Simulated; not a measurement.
# O8P2Cs, a composed functional: a self-consistent calculation at fixed positions

Program: an electronic-structure code (development build), plane waves with its own PAW datasets. The cell is a crystal's, with a point defect. It was generated, and needn't be a real material.

## Input

Lengths are in Å, energies in eV and positions fractional. Keys for the starting density, mixing and convergence are left out.

```yaml
crystal:
  lattice:
    - [4.35922, 2.516221, 0.110264]
    - [4.394869, -2.575414, 0.008267]
    - [0.378524, -0.175504, -8.781607]
  atoms:
    - { symbol: O, position: [0.770507, 0.784629, 0.581647] }
    - { symbol: O, position: [0.210897, 0.197021, 0.415769] }
    - { symbol: O, position: [0.662367, 0.694145, 0.858768] }
    - { symbol: O, position: [0.306276, 0.325881, 0.131502] }
    - { symbol: O, position: [0.304794, 0.803414, 0.654512] }
    - { symbol: O, position: [0.236579, 0.697547, 0.356218] }
    - { symbol: O, position: [0.696163, 0.210328, 0.357317] }
    - { symbol: O, position: [0.80175, 0.305972, 0.658547] }
    - { symbol: P, position: [0.651104, 0.630546, 0.698885] }
    - { symbol: P, position: [0.3589, 0.344493, 0.298723] }
    - { symbol: Cs, position: [0.000438, 0.974917, 0.991537] }
kpoints:
  mp_grid: { grid: [4, 4, 2], shift: [0.5, 0.0, 0.0] }
magnetization:
  spin_polarized: false
scf:
  occupations: { method: fermi_dirac }
  lower_state_search: "off"
hamiltonian:
  pseudopotentials: { kind: paw }
  xc: { exchange: { slater: 0.17, rpbe: 0.83 }, correlation: pbesol }
basis:
  ecutwfc: 420
```

## Result

- Free energy: -11682.2910 eV per cell, -1062.0265 eV per atom (its zero depends on the PAW datasets)
- Energy extrapolated to zero smearing: -11682.0307 eV per cell
- Valence electrons: 67
- k-points at the start of the run: 16
- Spin: not polarised

Electrons near each atom are the smooth valence density's integral over a sphere (radii in Å: O 0.95, P 1.39, Cs 1.40). The spheres may overlap, only waves up to 11 Å⁻¹ are summed, and the values aren't ionic charges.

| Atom | Electrons |
|---|---|
| O 1 | 5.59 |
| O 2 | 5.51 |
| O 3 | 5.85 |
| O 4 | 5.80 |
| O 5 | 5.60 |
| O 6 | 5.45 |
| O 7 | 5.60 |
| O 8 | 5.71 |
| P 9 | 10.20 |
| P 10 | 8.68 |
| Cs 11 | 6.70 |

Long-wave Fourier components of the smooth valence density, as its integral over the cell times exp(-iG·r), in electrons:

| h k l | d, Å | Re | Im |
|---|---|---|---|
| 0 0 1 | 8.781 | -11.1 | 1.13 |
| 0 1 0 | 4.422 | -0.15 | 0.84 |
| 0 0 2 | 4.390 | -1.85 | 0.92 |
| 1 0 0 | 4.375 | -2.15 | -0.41 |
| 1 1 0 | 4.375 | 4.94 | -2.19 |
| 0 1 1 | 4.030 | -15.0 | 0.83 |
| 1 1 1 | 3.962 | 15.7 | 2.19 |
| 1 0 -1 | 3.947 | 17.7 | -0.76 |
| 1 0 1 | 3.886 | -14.0 | -0.32 |
| 0 1 -1 | 3.874 | 15.9 | 0.28 |
| 1 1 -1 | 3.871 | -18.6 | 2.15 |
| 0 1 2 | 3.196 | 7.82 | 1.77 |
| 1 1 2 | 3.145 | -4.81 | 3.87 |
| 1 0 -2 | 3.130 | 5.46 | 0.58 |

This state isn't known to be the ground state.
